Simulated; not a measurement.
# Bi2Nd2, r2SCAN +U with spin-orbit coupling: a self-consistent calculation at fixed positions

Program: an electronic-structure code (development build), plane waves with its own PAW datasets. The cell is a known structure type with other elements put in, at an estimated volume. It was generated, and needn't be a real material.

## Input

Lengths are in Å, energies in eV and positions fractional. Keys for the starting density, mixing and convergence are left out.

```yaml
crystal:
  lattice:
    - [4.87684, 4.87684, 0.0]
    - [0.0, 4.87684, 4.87684]
    - [4.87684, 0.0, 4.87684]
  atoms:
    - { symbol: Bi, position: [0.0, 0.0, 0.0] }
    - { symbol: Bi, position: [0.5, 0.5, 0.5] }
    - { symbol: Nd, position: [0.25, 0.25, 0.25], spin: 3, spin_axis: [-0.87325, 0.4098, -0.26361] }
    - { symbol: Nd, position: [0.75, 0.75, 0.75], spin: 3, spin_axis: [-0.87325, 0.4098, -0.26361] }
kpoints:
  mp_grid: { grid: [3, 3, 3], shift: [0.0, 0.0, 0.0] }
magnetization:
  noncollinear: true
  spin_orbit: true
scf:
  occupations: { method: fermi_dirac, width: 0.0148 }
hamiltonian:
  pseudopotentials: { kind: paw_fr }
  xc: r2scan
  hubbard:
    projectors: all-electron-ortho-atomic
    sites: [{ species: Nd, l: f, u_eff: 5.85 }]
basis:
  ecutwfc: 500
```

## Result

- Free energy: -39413.5140 eV per cell, -9853.3785 eV per atom (its zero depends on the PAW datasets)
- Energy extrapolated to zero smearing: -39413.5116 eV per cell
- Valence electrons: 58
- k-points at the start of the run: 14
- Spin: spinor wavefunctions
- Total spin moment of the cell: about (-7.1, 3.3, -2.1) μB

Electrons near each atom are the smooth valence density's integral over a sphere (radii in Å: Bi 1.40, Nd 1.40). The spheres may overlap, only waves up to 11 Å⁻¹ are summed, and the values aren't ionic charges. The spin moments are the program's own, under a smooth weight round each atom that overlaps its neighbours', so an atom can show some of a neighbour's spin and they needn't add up to the total.

| Atom | Electrons | Spin moment (x, y, z), μB |
|---|---|---|
| Bi 1 | 12.79 | 0.01, -0.01, 0.00 |
| Bi 2 | 12.79 | 0.01, -0.01, 0.00 |
| Nd 3 | 11.53 | -3.20, 1.50, -0.96 |
| Nd 4 | 11.53 | -3.20, 1.50, -0.96 |

Eigenvalues of the Hubbard occupation matrices (spin and orbital together):

- Nd 3 4f: 0.00 0.00 0.00 0.00 0.00 0.00 0.00 0.00 0.00 0.00 0.99 0.99 1.00 1.00
- Nd 4 4f: 0.00 0.00 0.00 0.00 0.00 0.00 0.00 0.00 0.00 0.00 0.99 0.99 1.00 1.00

Long-wave Fourier components of the smooth valence density, as the integral over the cell of the density times exp(-iG·r), in electrons:

| h k l | d, Å | Re | Im |
|---|---|---|---|
| 0 1 1 | 4.877 | 3.27 | 0.00 |
| 1 0 1 | 4.877 | 3.27 | 0.00 |
| 1 1 0 | 4.877 | 3.27 | 0.00 |
| 0 1 -1 | 3.448 | 33.7 | 0.00 |
| 1 0 -1 | 3.448 | 33.7 | 0.00 |
| 1 1 2 | 3.448 | 33.7 | 0.00 |
| 1 2 1 | 3.448 | 33.7 | 0.00 |
| 1 -1 0 | 3.448 | 33.7 | 0.00 |
| 2 1 1 | 3.448 | 33.7 | 0.00 |
| 0 0 2 | 2.816 | 1.71 | 0.00 |
| 0 2 0 | 2.816 | 1.71 | 0.00 |
| 2 0 0 | 2.816 | 1.71 | 0.00 |
| 2 2 2 | 2.816 | 1.71 | 0.00 |
| 0 2 2 | 2.438 | 22.4 | 0.00 |

This state isn't known to be the ground state. An open f shell has many self-consistent states, and a run often ends in a higher one.
